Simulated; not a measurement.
# Sr6Ga2N6, r2SCAN: a self-consistent calculation at fixed positions

Program: an electronic-structure code (development build), plane waves with its own PAW datasets. The cell is a slab in vacuum. It was generated, and needn't be a real material.

## Input

Lengths are in Å, energies in eV and positions fractional. Keys for the starting density, mixing and convergence are left out.

```yaml
crystal:
  lattice:
    - [7.520548, 0.0, 0.0]
    - [0.074203, -5.328665, 0.0]
    - [0.0, 0.0, 22.34534572]
  atoms:
    - { symbol: Sr, position: [0.123554, 0.243502, 0.49021064] }
    - { symbol: Sr, position: [0.795273, 0.715701, 0.51465516] }
    - { symbol: Sr, position: [0.588612, 0.256991, 0.42240591] }
    - { symbol: Sr, position: [0.189641, 0.726904, 0.61960759] }
    - { symbol: Sr, position: [0.539049, 0.209556, 0.5927493] }
    - { symbol: Sr, position: [0.234165, 0.741468, 0.3885374] }
    - { symbol: Ga, position: [0.935557, 0.22809, 0.6030181] }
    - { symbol: Ga, position: [0.404813, 0.742259, 0.50567198] }
    - { symbol: "N", position: [0.804336, 0.224095, 0.52612275] }
    - { symbol: "N", position: [0.550091, 0.760278, 0.43183726] }
    - { symbol: "N", position: [0.160858, 0.225764, 0.6085624] }
    - { symbol: "N", position: [0.514247, 0.737418, 0.58173429] }
    - { symbol: "N", position: [0.250393, 0.252507, 0.38039241] }
    - { symbol: "N", position: [0.151895, 0.744233, 0.49578805] }
kpoints:
  mp_grid: { grid: [3, 4, 1], shift: [0.5, 0.0, 0.0] }
magnetization:
  spin_polarized: false
scf:
  occupations: { method: gaussian, width: 0.0264 }
  lower_state_search: "off"
hamiltonian:
  pseudopotentials: { kind: paw }
  xc: r2scan
efield:
  axis: 3
  dipole_correction: true
basis:
  ecutwfc: 500
```

## Result

- Free energy: -31224.9917 eV per cell, -2230.3565 eV per atom (its zero depends on the PAW datasets)
- Energy extrapolated to zero smearing: -31224.9881 eV per cell
- Valence electrons: 116
- k-points at the start of the run: 7
- Spin: not polarised

Electrons near each atom are the smooth valence density's integral over a sphere (radii in Å: Sr 1.40, Ga 1.40, N 1.02). The spheres may overlap, only waves up to 11 Å⁻¹ are summed, and the values aren't ionic charges.

| Atom | Electrons |
|---|---|
| Sr 1 | 8.16 |
| Sr 2 | 8.13 |
| Sr 3 | 8.03 |
| Sr 4 | 8.07 |
| Sr 5 | 8.10 |
| Sr 6 | 8.13 |
| Ga 7 | 12.90 |
| Ga 8 | 12.88 |
| N 9 | 4.76 |
| N 10 | 4.71 |
| N 11 | 4.88 |
| N 12 | 4.78 |
| N 13 | 4.50 |
| N 14 | 4.80 |

Long-wave Fourier components of the smooth valence density, as the integral over the cell of the density times exp(-iG·r), in electrons:

| h k l | d, Å | Re | Im |
|---|---|---|---|
| 0 0 1 | 22.345 | -101 | 10.5 |
| 0 0 2 | 11.173 | 62.3 | -16.3 |
| 1 0 0 | 7.520 | -4.38 | -16.2 |
| 0 0 3 | 7.448 | -19.4 | 15.2 |
| 1 0 1 | 7.127 | 0.75 | 19.8 |
| 1 0 -1 | 7.127 | 9.24 | 3.84 |
| 1 0 2 | 6.238 | 0.74 | -14.0 |
| 1 0 -2 | 6.238 | -12.8 | 10.6 |
| 0 0 4 | 5.586 | -10.2 | -8.63 |
| 0 1 0 | 5.329 | 0.97 | 0.10 |
| 1 0 3 | 5.292 | -1.17 | 3.91 |
| 1 0 -3 | 5.292 | 12.5 | -18.6 |
| 0 1 1 | 5.183 | 5.02 | -0.43 |
| 0 1 -1 | 5.183 | -6.29 | -3.94 |

This state isn't known to be the ground state.
